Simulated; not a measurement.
# B6Li2Ca8N12, PBE: a self-consistent calculation at fixed positions

Program: an electronic-structure code (development build), plane waves with its own PAW datasets. The cell is a slab in vacuum. It was generated, and needn't be a real material.

## Input

Lengths are in Å, energies in eV and positions fractional. Keys for the starting density, mixing and convergence are left out.

```yaml
crystal:
  lattice:
    - [6.341553, 0.0, 0.0]
    - [-2.156934, 5.580034, 0.0]
    - [0.0, 0.0, 19.480355]
  atoms:
    - { symbol: B, position: [0.417027, 0.407904, 0.04388] }
    - { symbol: B, position: [0.875048, 0.871604, 0.308838] }
    - { symbol: B, position: [0.617067, 0.131, 0.175811] }
    - { symbol: B, position: [0.107602, 0.567822, 0.450884] }
    - { symbol: B, position: [0.127603, 0.601724, 0.174598] }
    - { symbol: B, position: [0.590925, 0.077038, 0.442051] }
    - { symbol: Li, position: [0.937523, 0.912642, 0.03695] }
    - { symbol: Li, position: [0.360442, 0.336134, 0.318386] }
    - { symbol: Ca, position: [0.129235, 0.146384, 0.179854] }
    - { symbol: Ca, position: [0.602187, 0.563259, 0.4465] }
    - { symbol: Ca, position: [0.638541, 0.637823, 0.176111] }
    - { symbol: Ca, position: [0.084631, 0.09875, 0.444166] }
    - { symbol: Ca, position: [0.907538, 0.410044, 0.049973] }
    - { symbol: Ca, position: [0.372726, 0.864262, 0.314461] }
    - { symbol: Ca, position: [0.418341, 0.909113, 0.044558] }
    - { symbol: Ca, position: [0.855193, 0.332484, 0.310717] }
    - { symbol: "N", position: [0.233679, 0.221057, 0.045238] }
    - { symbol: "N", position: [0.670156, 0.668108, 0.310445] }
    - { symbol: "N", position: [0.735627, 0.055219, 0.129828] }
    - { symbol: "N", position: [0.197286, 0.486637, 0.394818] }
    - { symbol: "N", position: [0.63568, 0.632332, 0.048072] }
    - { symbol: "N", position: [0.047123, 0.04494, 0.306868] }
    - { symbol: "N", position: [0.513023, 0.207479, 0.224409] }
    - { symbol: "N", position: [0.970251, 0.642892, 0.494827] }
    - { symbol: "N", position: [0.053406, 0.737681, 0.125401] }
    - { symbol: "N", position: [0.487138, 0.164689, 0.394954] }
    - { symbol: "N", position: [0.218659, 0.52513, 0.232925] }
    - { symbol: "N", position: [0.657161, 0.978776, 0.493264] }
kpoints:
  mp_grid: { grid: [3, 3, 1], shift: [0.0, 0.5, 0.0] }
magnetization:
  spin_polarized: false
scf:
  occupations: { method: cold, width: 0.0136 }
  lower_state_search: "off"
hamiltonian:
  pseudopotentials: { kind: paw }
  xc: pbe
basis:
  ecutwfc: 420
```

## Result

- Free energy: -20509.8025 eV per cell, -732.4929 eV per atom (its zero depends on the PAW datasets)
- Energy extrapolated to zero smearing: -20509.8020 eV per cell
- Valence electrons: 164
- k-points at the start of the run: 5
- Spin: not polarised

Electrons near each atom are the smooth valence density's integral over a sphere (radii in Å: B 1.15, Li 1.40, Ca 1.40, N 1.02). The spheres may overlap, only waves up to 11 Å⁻¹ are summed, and the values aren't ionic charges.

| Atom | Electrons |
|---|---|
| B 1 | 4.01 |
| B 2 | 4.73 |
| B 3 | 4.48 |
| B 4 | 4.01 |
| B 5 | 3.85 |
| B 6 | 4.59 |
| Li 7 | 2.94 |
| Li 8 | 3.19 |
| Ca 9 | 8.57 |
| Ca 10 | 8.48 |
| Ca 11 | 8.48 |
| Ca 12 | 8.43 |
| Ca 13 | 8.52 |
| Ca 14 | 8.56 |
| Ca 15 | 8.45 |
| Ca 16 | 8.47 |
| N 17 | 5.11 |
| N 18 | 4.96 |
| N 19 | 5.09 |
| N 20 | 5.03 |
| N 21 | 4.85 |
| N 22 | 5.30 |
| N 23 | 5.10 |
| N 24 | 4.86 |
| N 25 | 4.97 |
| N 26 | 5.14 |
| N 27 | 4.96 |
| N 28 | 4.98 |

Long-wave Fourier components of the smooth valence density, as its integral over the cell times exp(-iG·r), in electrons:

| h k l | d, Å | Re | Im |
|---|---|---|---|
| 0 0 1 | 19.480 | -2.01 | -97.7 |
| 0 0 2 | 9.740 | 10.4 | -0.97 |
| 0 0 3 | 6.494 | 0.06 | -33.1 |
| 1 0 0 | 5.915 | -1.40 | 2.04 |
| 1 0 1 | 5.660 | -2.14 | -0.06 |
| 1 0 -1 | 5.660 | 0.99 | -3.12 |
| 0 1 0 | 5.580 | 0.18 | -2.62 |
| 0 1 1 | 5.364 | -4.98 | 0.22 |
| 0 1 -1 | 5.364 | 4.24 | 0.69 |
| 1 -1 0 | 5.073 | 4.56 | 1.18 |
| 1 0 2 | 5.056 | 5.48 | 0.92 |
| 1 0 -2 | 5.056 | -3.70 | 8.39 |
| 1 -1 1 | 4.910 | -0.47 | -4.56 |
| 1 -1 -1 | 4.910 | -3.91 | 2.93 |

This state isn't known to be the ground state.
